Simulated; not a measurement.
# Sn2HgSe4, PBE: a self-consistent calculation at fixed positions

Program: an electronic-structure code (development build), plane waves with its own PAW datasets. The cell is a known structure type with other elements put in, then strained and with its atoms displaced. It was generated, and needn't be a real material.

## Input

Lengths are in Å, energies in eV and positions fractional. Keys for the starting density, mixing and convergence are left out.

```yaml
crystal:
  lattice:
    - [0.040071, 6.137347, 0.019115]
    - [6.020923, 0.040071, 0.009106]
    - [3.021985, 3.070841, -5.53114]
  atoms:
    - { symbol: Sn, position: [0.506574, 0.502458, 0.008277] }
    - { symbol: Hg, position: [0.005569, 0.002993, 0.994589] }
    - { symbol: Sn, position: [0.762284, 0.258163, 0.495247] }
    - { symbol: Se, position: [0.395927, 0.412, 0.73313] }
    - { symbol: Se, position: [0.584449, 0.124678, 0.272076] }
    - { symbol: Se, position: [0.881186, 0.85966, 0.720581] }
    - { symbol: Se, position: [0.135594, 0.600628, 0.276071] }
kpoints:
  mp_grid: { grid: [4, 4, 3], shift: [0.5, 0.5, 0.5] }
magnetization:
  spin_polarized: false
scf:
  occupations: { method: fermi_dirac }
  lower_state_search: "off"
hamiltonian:
  pseudopotentials: { kind: paw }
  xc: pbe
basis:
  ecutwfc: 420
```

## Result

- Free energy: -47738.3750 eV per cell, -6819.7679 eV per atom (its zero depends on the PAW datasets)
- Energy extrapolated to zero smearing: -47738.3017 eV per cell
- Valence electrons: 112
- k-points at the start of the run: 24
- Spin: not polarised

Electrons near each atom are the smooth valence density's integral over a sphere (radii in Å: Sn 1.40, Hg 1.40, Se 1.40). The spheres may overlap, only waves up to 11 Å⁻¹ are summed, and the values aren't ionic charges.

| Atom | Electrons |
|---|---|
| Sn 1 | 12.43 |
| Hg 2 | 18.53 |
| Sn 3 | 12.38 |
| Se 4 | 15.02 |
| Se 5 | 15.07 |
| Se 6 | 15.06 |
| Se 7 | 15.10 |

Long-wave Fourier components of the smooth valence density, as its integral over the cell times exp(-iG·r), in electrons:

| h k l | d, Å | Re | Im |
|---|---|---|---|
| 0 0 1 | 5.545 | 8.79 | -0.34 |
| 1 0 0 | 5.384 | 2.83 | 8.70 |
| 1 0 1 | 5.355 | 0.38 | -8.45 |
| 0 1 0 | 5.298 | 0.69 | -9.56 |
| 0 1 1 | 5.285 | 1.09 | 9.31 |
| 1 1 1 | 4.326 | 16.3 | 0.33 |
| 1 -1 0 | 4.270 | 16.0 | -1.12 |
| 1 1 0 | 3.422 | 31.2 | 43.5 |
| 1 1 2 | 3.400 | 31.5 | -47.3 |
| 1 -1 -1 | 3.387 | 31.6 | -46.3 |
| 1 -1 1 | 3.379 | 31.5 | 45.2 |
| 1 0 -1 | 3.175 | 6.70 | -11.0 |
| 1 0 2 | 3.158 | 10.7 | 10.7 |
| 0 1 -1 | 3.155 | 9.36 | 7.79 |

This state isn't known to be the ground state.
